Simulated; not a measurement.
# Ir6Hf2, r2SCAN: a self-consistent calculation at fixed positions

Program: an electronic-structure code (development build), plane waves with its own PAW datasets. The cell is strained, with displaced atoms. It was generated, and needn't be a real material.

## Input

Lengths are in Å, energies in eV and positions fractional. Keys for the starting density, mixing and convergence are left out.

```yaml
crystal:
  lattice:
    - [7.7071, -0.013883, -0.033337]
    - [-0.006942, 3.876577, -0.011525]
    - [-0.016668, -0.011525, 3.88048]
  atoms:
    - { symbol: Ir, position: [0.999596, 0.498405, 0.473452] }
    - { symbol: Ir, position: [0.505888, 0.497198, 0.518529] }
    - { symbol: Ir, position: [0.24953, 0.986343, 0.492696] }
    - { symbol: Ir, position: [0.746948, 0.031004, 0.499849] }
    - { symbol: Ir, position: [0.23109, 0.492806, 0.010068] }
    - { symbol: Ir, position: [0.758354, 0.512583, 0.978117] }
    - { symbol: Hf, position: [0.986627, 0.995279, 0.012005] }
    - { symbol: Hf, position: [0.501495, 0.014247, 0.980787] }
kpoints:
  mp_grid: { grid: [3, 5, 5], shift: [0.5, 0.5, 0.5] }
magnetization:
  spin_polarized: false
scf:
  occupations: { method: fermi_dirac }
  lower_state_search: "off"
hamiltonian:
  pseudopotentials: { kind: paw }
  xc: r2scan
basis:
  ecutwfc: 500
```

## Result

- Free energy: -103164.0473 eV per cell, -12895.5059 eV per atom (its zero depends on the PAW datasets)
- Energy extrapolated to zero smearing: -103163.9619 eV per cell
- Valence electrons: 154
- k-points at the start of the run: 38
- Spin: not polarised

Electrons near each atom are the smooth valence density's integral over a sphere (radii in Å: Ir 1.40, Hf 1.40). The spheres may overlap, only waves up to 11 Å⁻¹ are summed, and the values aren't ionic charges.

| Atom | Electrons |
|---|---|
| Ir 1 | 16.45 |
| Ir 2 | 16.33 |
| Ir 3 | 16.29 |
| Ir 4 | 16.44 |
| Ir 5 | 16.32 |
| Ir 6 | 16.45 |
| Hf 7 | 24.63 |
| Hf 8 | 24.44 |

Long-wave Fourier components of the smooth valence density, as its integral over the cell times exp(-iG·r), in electrons:

| h k l | d, Å | Re | Im |
|---|---|---|---|
| 1 0 0 | 7.707 | 2.35 | 2.95 |
| 0 0 1 | 3.880 | 15.7 | 0.63 |
| 0 1 0 | 3.877 | 15.5 | -2.45 |
| 2 0 0 | 3.853 | 15.9 | 0.02 |
| 1 0 -1 | 3.478 | 4.98 | 8.29 |
| 1 -1 0 | 3.468 | -3.83 | -1.28 |
| 1 1 0 | 3.458 | -0.37 | 3.50 |
| 1 0 1 | 3.454 | -0.46 | -5.65 |
| 0 1 -1 | 2.751 | 14.4 | 0.48 |
| 2 0 -1 | 2.746 | 14.7 | 2.22 |
| 2 -1 0 | 2.738 | 14.5 | 4.43 |
| 0 1 1 | 2.734 | 14.6 | 0.66 |
| 2 1 0 | 2.728 | 13.8 | 3.26 |
| 2 0 1 | 2.723 | 14.8 | 2.29 |

This state isn't known to be the ground state.
